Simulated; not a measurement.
# C2Cl6F6Si2, r2SCAN: a self-consistent calculation at fixed positions

Program: an electronic-structure code (development build), plane waves with its own PAW datasets. The cell matches entry 7221523 of the Crystallography Open Database, at 0.994 times its volume per atom.

## Input

Lengths are in Å, energies in eV and positions fractional. Keys for the starting density, mixing and convergence are left out.

```yaml
crystal:
  lattice:
    - [5.80968232, 4.68157413, 0.0]
    - [5.80968232, -4.68157413, 0.0]
    - [0.29487481, 0.0, -6.20682031]
  atoms:
    - { symbol: C, position: [0.3542, 0.3542, 0.2408] }
    - { symbol: C, position: [0.6458, 0.6458, 0.7592] }
    - { symbol: Cl, position: [0.3005, 0.9488, 0.19383] }
    - { symbol: Cl, position: [0.0512, 0.6995, 0.80617] }
    - { symbol: Cl, position: [0.6995, 0.0512, 0.80617] }
    - { symbol: Cl, position: [0.9488, 0.3005, 0.19383] }
    - { symbol: F, position: [0.37036, 0.37036, 0.0265] }
    - { symbol: F, position: [0.62964, 0.62964, 0.9735] }
    - { symbol: Cl, position: [0.17275, 0.17275, 0.6389] }
    - { symbol: Cl, position: [0.82725, 0.82725, 0.3611] }
    - { symbol: Si, position: [0.19175, 0.19175, 0.31805] }
    - { symbol: Si, position: [0.80825, 0.80825, 0.68195] }
    - { symbol: F, position: [0.52016, 0.29056, 0.3157] }
    - { symbol: F, position: [0.70944, 0.47984, 0.6843] }
    - { symbol: F, position: [0.47984, 0.70944, 0.6843] }
    - { symbol: F, position: [0.29056, 0.52016, 0.3157] }
kpoints:
  mp_grid: { grid: [3, 3, 3], shift: [0.5, 0.5, 0.0] }
magnetization:
  spin_polarized: false
scf:
  occupations: { method: fermi_dirac }
  lower_state_search: "off"
hamiltonian:
  pseudopotentials: { kind: paw }
  xc: r2scan
basis:
  ecutwfc: 500
```

## Result

- Free energy: -13148.5055 eV per cell, -821.7816 eV per atom (its zero depends on the PAW datasets)
- Energy extrapolated to zero smearing: -13148.5055 eV per cell
- Valence electrons: 100
- k-points at the start of the run: 10
- Spin: not polarised

Electrons near each atom are the smooth valence density's integral over a sphere (radii in Å: C 1.06, Cl 1.28, F 0.96, Si 1.40). The spheres may overlap, only waves up to 11 Å⁻¹ are summed, and the values aren't ionic charges.

| Atom | Electrons |
|---|---|
| C 1 | 5.80 |
| C 2 | 5.80 |
| Cl 3 | 6.33 |
| Cl 4 | 6.33 |
| Cl 5 | 6.33 |
| Cl 6 | 6.33 |
| F 7 | 6.90 |
| F 8 | 6.90 |
| Cl 9 | 6.33 |
| Cl 10 | 6.33 |
| Si 11 | 4.66 |
| Si 12 | 4.66 |
| F 13 | 6.91 |
| F 14 | 6.91 |
| F 15 | 6.91 |
| F 16 | 6.91 |

Long-wave Fourier components of the smooth valence density, as the integral over the cell of the density times exp(-iG·r), in electrons:

| h k l | d, Å | Re | Im |
|---|---|---|---|
| 0 1 0 | 7.287 | -14.2 | 0.00 |
| 1 0 0 | 7.287 | -14.2 | 0.00 |
| 0 0 1 | 6.207 | 0.98 | 0.00 |
| 1 1 0 | 5.803 | -3.15 | 0.00 |
| 0 1 1 | 4.796 | -22.8 | 0.00 |
| 1 0 1 | 4.796 | -22.8 | 0.00 |
| 1 -1 0 | 4.682 | 23.9 | 0.00 |
| 0 1 -1 | 4.657 | 14.8 | 0.00 |
| 1 0 -1 | 4.657 | 14.8 | 0.00 |
| 1 1 1 | 4.343 | 13.9 | 0.00 |
| 1 1 -1 | 4.142 | -13.4 | 0.00 |
| 1 -1 1 | 3.738 | 0.11 | 0.00 |
| 1 -1 -1 | 3.738 | 0.11 | 0.00 |
| 0 2 0 | 3.644 | -8.08 | 0.00 |

This state isn't known to be the ground state.
